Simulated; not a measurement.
# NiO6LaBaRe, PBE: a self-consistent calculation at fixed positions

Program: an electronic-structure code (development build), plane waves with its own PAW datasets. The cell is a crystal's, with a point defect. It was generated, and needn't be a real material.

## Input

Lengths are in Å, energies in eV and positions fractional. Keys for the starting density, mixing and convergence are left out.

```yaml
crystal:
  lattice:
    - [0.012277, 4.049222, 4.104658]
    - [4.007894, 0.092959, 4.023976]
    - [4.036625, 3.997271, 0.064228]
  atoms:
    - { symbol: Ni, position: [0.483522, 0.50036, 0.508013] }
    - { symbol: O, position: [0.744486, 0.25273, 0.255784] }
    - { symbol: O, position: [0.265133, 0.749114, 0.243788] }
    - { symbol: O, position: [0.255719, 0.760845, 0.731704] }
    - { symbol: O, position: [0.752937, 0.251639, 0.76319] }
    - { symbol: O, position: [0.256299, 0.251909, 0.754024] }
    - { symbol: O, position: [0.748424, 0.739794, 0.238087] }
    - { symbol: La, position: [0.236434, 0.245255, 0.25515] }
    - { symbol: Ba, position: [0.748072, 0.73362, 0.749384] }
    - { symbol: Re, position: [0.976897, 0.026634, 0.997256] }
kpoints:
  mp_grid: { grid: [4, 4, 4], shift: [0.5, 0.0, 0.5] }
magnetization:
  spin_polarized: false
scf:
  occupations: { method: fermi_dirac }
  lower_state_search: "off"
hamiltonian:
  pseudopotentials: { kind: paw }
  xc: pbe
basis:
  ecutwfc: 420
```

## Result

- Free energy: -32316.4873 eV per cell, -3231.6487 eV per atom (its zero depends on the PAW datasets)
- Energy extrapolated to zero smearing: -32316.3314 eV per cell
- Valence electrons: 90
- k-points at the start of the run: 32
- Spin: not polarised

Electrons near each atom are the smooth valence density's integral over a sphere (radii in Å: Ni 1.38, O 0.95, La 1.40, Ba 1.40, Re 1.40). The spheres may overlap, only waves up to 11 Å⁻¹ are summed, and the values aren't ionic charges.

| Atom | Electrons |
|---|---|
| Ni 1 | 18.23 |
| O 2 | 5.71 |
| O 3 | 5.66 |
| O 4 | 5.65 |
| O 5 | 5.78 |
| O 6 | 5.68 |
| O 7 | 5.64 |
| La 8 | 8.04 |
| Ba 9 | 7.44 |
| Re 10 | 14.20 |

Long-wave Fourier components of the smooth valence density, as its integral over the cell times exp(-iG·r), in electrons:

| h k l | d, Å | Re | Im |
|---|---|---|---|
| 1 1 1 | 4.693 | -5.35 | -0.31 |
| 1 0 0 | 4.674 | -5.07 | -0.66 |
| 0 0 1 | 4.594 | -4.37 | 0.31 |
| 0 1 0 | 4.550 | -5.34 | -2.32 |
| 1 1 0 | 4.030 | 24.4 | -1.20 |
| 0 1 1 | 4.016 | 24.3 | -2.57 |
| 1 0 1 | 3.975 | 24.4 | 3.35 |
| 2 1 1 | 2.883 | 19.0 | 5.18 |
| 1 0 -1 | 2.851 | 18.7 | 3.87 |
| 1 1 2 | 2.840 | 18.8 | 1.76 |
| 1 2 1 | 2.838 | 18.6 | -0.42 |
| 1 -1 0 | 2.811 | 18.1 | 3.38 |
| 0 1 -1 | 2.780 | 18.1 | -1.12 |
| 2 1 0 | 2.452 | -6.44 | -1.08 |

This state isn't known to be the ground state.
